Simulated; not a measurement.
# N8Be4Si4, r2SCAN: a self-consistent calculation at fixed positions

Program: an electronic-structure code (development build), plane waves with its own PAW datasets. The cell matches entry 1535904 of the Crystallography Open Database, at 1.039 times its volume per atom.

## Input

Lengths are in Å, energies in eV and positions fractional. Keys for the starting density, mixing and convergence are left out.

```yaml
crystal:
  lattice:
    - [5.040266, 0.0, 0.0]
    - [0.0, 5.820054, 0.0]
    - [0.0, 0.0, 4.733414]
  atoms:
    - { symbol: "N", position: [0.083, 0.125, 0.376] }
    - { symbol: "N", position: [0.917, 0.875, 0.876] }
    - { symbol: "N", position: [0.417, 0.625, 0.876] }
    - { symbol: "N", position: [0.583, 0.375, 0.376] }
    - { symbol: Be, position: [0.083, 0.625, 0.0] }
    - { symbol: Be, position: [0.917, 0.375, 0.5] }
    - { symbol: Be, position: [0.417, 0.125, 0.5] }
    - { symbol: Be, position: [0.583, 0.875, 0.0] }
    - { symbol: "N", position: [0.083, 0.625, 0.376] }
    - { symbol: "N", position: [0.917, 0.375, 0.876] }
    - { symbol: "N", position: [0.417, 0.125, 0.876] }
    - { symbol: "N", position: [0.583, 0.875, 0.376] }
    - { symbol: Si, position: [0.083, 0.125, 0.0] }
    - { symbol: Si, position: [0.917, 0.875, 0.5] }
    - { symbol: Si, position: [0.417, 0.625, 0.5] }
    - { symbol: Si, position: [0.583, 0.375, 0.0] }
kpoints:
  mp_grid: { grid: [4, 3, 4], shift: [0.0, 0.5, 0.0] }
magnetization:
  spin_polarized: false
scf:
  occupations: { method: fermi_dirac }
  lower_state_search: "off"
hamiltonian:
  pseudopotentials: { kind: paw }
  xc: r2scan
total_charge: -1
basis:
  ecutwfc: 500
```

## Result

- Free energy: -6016.5497 eV per cell, -376.0344 eV per atom (its zero depends on the PAW datasets)
- Energy extrapolated to zero smearing: -6016.4883 eV per cell
- Valence electrons: 65
- k-points at the start of the run: 18
- Spin: not polarised

Electrons near each atom are the smooth valence density's integral over a sphere (radii in Å: N 1.02, Be 1.31, Si 1.40). The spheres may overlap, only waves up to 11 Å⁻¹ are summed, and the values aren't ionic charges.

| Atom | Electrons |
|---|---|
| N 1 | 5.30 |
| N 2 | 5.30 |
| N 3 | 5.30 |
| N 4 | 5.30 |
| Be 5 | 3.25 |
| Be 6 | 3.25 |
| Be 7 | 3.25 |
| Be 8 | 3.25 |
| N 9 | 5.29 |
| N 10 | 5.29 |
| N 11 | 5.29 |
| N 12 | 5.29 |
| Si 13 | 5.40 |
| Si 14 | 5.40 |
| Si 15 | 5.40 |
| Si 16 | 5.40 |

Long-wave Fourier components of the smooth valence density, as its integral over the cell times exp(-iG·r), in electrons:

| h k l | d, Å | Re | Im |
|---|---|---|---|
| 1 1 0 | 3.810 | 1.85 | 0.00 |
| 1 -1 0 | 3.810 | 1.85 | 0.00 |
| 0 1 1 | 3.672 | -0.03 | -2.04 |
| 0 1 -1 | 3.672 | 0.03 | -2.04 |
| 1 1 1 | 2.968 | -0.01 | -0.54 |
| 1 1 -1 | 2.968 | 0.01 | -0.54 |
| 1 -1 1 | 2.968 | -0.01 | -0.54 |
| 1 -1 -1 | 2.968 | 0.01 | -0.54 |
| 1 2 0 | 2.520 | -13.8 | 0.00 |
| 1 -2 0 | 2.520 | 13.8 | 0.00 |
| 2 0 0 | 2.520 | 13.9 | 0.00 |
| 0 0 2 | 2.367 | 2.86 | 22.4 |
| 2 1 0 | 2.313 | -0.14 | 0.00 |
| 2 -1 0 | 2.313 | 0.14 | 0.00 |

This state isn't known to be the ground state.
